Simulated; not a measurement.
# H8Na2Ge2, LDA: a self-consistent calculation at fixed positions

Program: an electronic-structure code (development build), plane waves with its own PAW datasets. The cell is a known structure type with other elements put in, at an estimated volume. It was generated, and needn't be a real material.

## Input

Lengths are in Å, energies in eV and positions fractional. Keys for the starting density, mixing and convergence are left out.

```yaml
crystal:
  lattice:
    - [3.551164, 3.264767, 0.0]
    - [3.551164, -3.264767, 0.0]
    - [0.0, 0.0, -7.124268]
  atoms:
    - { symbol: H, position: [0.1744, 0.1998, 0.75] }
    - { symbol: H, position: [0.8256, 0.8002, 0.25] }
    - { symbol: H, position: [0.1998, 0.1744, 0.25] }
    - { symbol: H, position: [0.8002, 0.8256, 0.75] }
    - { symbol: H, position: [0.6911, 0.3089, 0.572] }
    - { symbol: H, position: [0.3089, 0.6911, 0.072] }
    - { symbol: H, position: [0.3089, 0.6911, 0.428] }
    - { symbol: H, position: [0.6911, 0.3089, 0.928] }
    - { symbol: Na, position: [0.3534, 0.6466, 0.75] }
    - { symbol: Na, position: [0.6466, 0.3534, 0.25] }
    - { symbol: Ge, position: [0.839, 0.161, 0.75] }
    - { symbol: Ge, position: [0.161, 0.839, 0.25] }
kpoints:
  mp_grid: { grid: [4, 4, 3], shift: [0.0, 0.0, 0.5] }
magnetization:
  spin_polarized: false
scf:
  occupations: { method: fermi_dirac }
  lower_state_search: "off"
hamiltonian:
  pseudopotentials: { kind: paw }
  xc: lda
basis:
  ecutwfc: 420
```

## Result

- Free energy: -11486.9178 eV per cell, -957.2431 eV per atom (its zero depends on the PAW datasets)
- Energy extrapolated to zero smearing: -11486.8731 eV per cell
- Valence electrons: 54
- k-points at the start of the run: 14
- Spin: not polarised

Electrons near each atom are the smooth valence density's integral over a sphere (radii in Å: H 0.66, Na 1.40, Ge 1.40). The spheres may overlap, only waves up to 11 Å⁻¹ are summed, and the values aren't ionic charges.

| Atom | Electrons |
|---|---|
| H 1 | 0.62 |
| H 2 | 0.62 |
| H 3 | 0.62 |
| H 4 | 0.62 |
| H 5 | 0.64 |
| H 6 | 0.64 |
| H 7 | 0.64 |
| H 8 | 0.64 |
| Na 9 | 8.28 |
| Na 10 | 8.28 |
| Ge 11 | 13.33 |
| Ge 12 | 13.33 |

Long-wave Fourier components of the smooth valence density, as its integral over the cell times exp(-iG·r), in electrons:

| h k l | d, Å | Re | Im |
|---|---|---|---|
| 0 1 0 | 4.807 | 3.21 | 0.00 |
| 1 0 0 | 4.807 | 3.21 | 0.00 |
| 0 1 1 | 3.985 | 8.49 | 0.00 |
| 0 1 -1 | 3.985 | -8.49 | 0.00 |
| 1 0 1 | 3.985 | -8.49 | 0.00 |
| 1 0 -1 | 3.985 | 8.49 | 0.00 |
| 0 0 2 | 3.562 | -36.3 | 0.00 |
| 1 1 0 | 3.551 | 36.0 | 0.00 |
| 1 -1 0 | 3.265 | -11.8 | 0.00 |
| 1 -1 1 | 2.968 | -29.7 | 0.00 |
| 1 -1 -1 | 2.968 | 29.7 | 0.00 |
| 0 1 2 | 2.862 | -3.74 | 0.00 |
| 0 1 -2 | 2.862 | -3.74 | 0.00 |
| 1 0 2 | 2.862 | -3.74 | 0.00 |

This state isn't known to be the ground state.
